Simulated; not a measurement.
# Rh4Ge4Nd2, PBE: a self-consistent calculation at fixed positions

Program: an electronic-structure code (development build), plane waves with its own PAW datasets. The cell is a known structure type with other elements put in, at an estimated volume. It was generated, and needn't be a real material.

## Input

Lengths are in Å, energies in eV and positions fractional. Keys for the starting density, mixing and convergence are left out.

```yaml
crystal:
  lattice:
    - [0.0, 4.28201737, 0.0]
    - [8.56403474, 0.0, 0.0]
    - [2.14100919, 2.14100919, -4.97895002]
  atoms:
    - { symbol: Rh, position: [0.75, 0.125, 0.5] }
    - { symbol: Rh, position: [0.75, 0.625, 0.5] }
    - { symbol: Rh, position: [0.25, 0.375, 0.5] }
    - { symbol: Rh, position: [0.25, 0.875, 0.5] }
    - { symbol: Ge, position: [0.38, 0.19, 0.24] }
    - { symbol: Ge, position: [0.38, 0.69, 0.24] }
    - { symbol: Ge, position: [0.62, 0.31, 0.76] }
    - { symbol: Ge, position: [0.62, 0.81, 0.76] }
    - { symbol: Nd, position: [0.0, 0.0, 0.0] }
    - { symbol: Nd, position: [0.0, 0.5, 0.0] }
kpoints:
  mp_grid: { grid: [5, 3, 4], shift: [0.5, 0.5, 0.0] }
magnetization:
  spin_polarized: true
scf:
  occupations: { method: fermi_dirac }
hamiltonian:
  pseudopotentials: { kind: paw }
  xc: pbe
basis:
  ecutwfc: 420
```

## Result

- Free energy: -57461.7939 eV per cell, -5746.1794 eV per atom (its zero depends on the PAW datasets)
- Energy extrapolated to zero smearing: -57461.5756 eV per cell
- Valence electrons: 152
- k-points at the start of the run: 31
- Spin: collinear
- Total spin moment of the cell: about 7.0 μB

Electrons near each atom are the smooth valence density's integral over a sphere (radii in Å: Rh 1.40, Ge 1.40, Nd 1.40). The spheres may overlap, only waves up to 11 Å⁻¹ are summed, and the values aren't ionic charges. The spin moments are the program's own, from other spheres that don't overlap.

| Atom | Electrons | Spin moment, μB |
|---|---|---|
| Rh 1 | 16.39 | 0.00 |
| Rh 2 | 16.39 | 0.00 |
| Rh 3 | 16.39 | 0.00 |
| Rh 4 | 16.39 | 0.00 |
| Ge 5 | 13.34 | 0.00 |
| Ge 6 | 13.34 | 0.00 |
| Ge 7 | 13.34 | 0.00 |
| Ge 8 | 13.34 | 0.00 |
| Nd 9 | 11.50 | 3.30 |
| Nd 10 | 11.50 | 3.30 |

Long-wave Fourier components of the smooth valence density, as its integral over the cell times exp(-iG·r), in electrons:

| h k l | d, Å | Re | Im |
|---|---|---|---|
| 0 0 1 | 4.979 | -33.4 | 0.00 |
| 0 2 1 | 3.934 | -14.8 | 0.00 |
| 1 0 0 | 3.934 | -14.8 | 0.00 |
| 1 0 1 | 3.934 | -14.8 | 0.00 |
| 0 2 0 | 3.934 | -14.8 | 0.00 |
| 1 2 1 | 3.028 | 8.87 | 0.00 |
| 1 -2 0 | 3.028 | 8.86 | 0.00 |
| 0 2 2 | 2.623 | 33.6 | 0.00 |
| 1 0 2 | 2.623 | 33.5 | 0.00 |
| 1 0 -1 | 2.623 | 33.6 | 0.00 |
| 0 2 -1 | 2.623 | 33.6 | 0.00 |
| 1 -2 -1 | 2.587 | 50.1 | 0.00 |
| 1 2 2 | 2.587 | 50.1 | 0.00 |
| 1 2 0 | 2.587 | 50.0 | 0.00 |

This state isn't known to be the ground state. An open f shell has many self-consistent states, and a run often ends in a higher one.
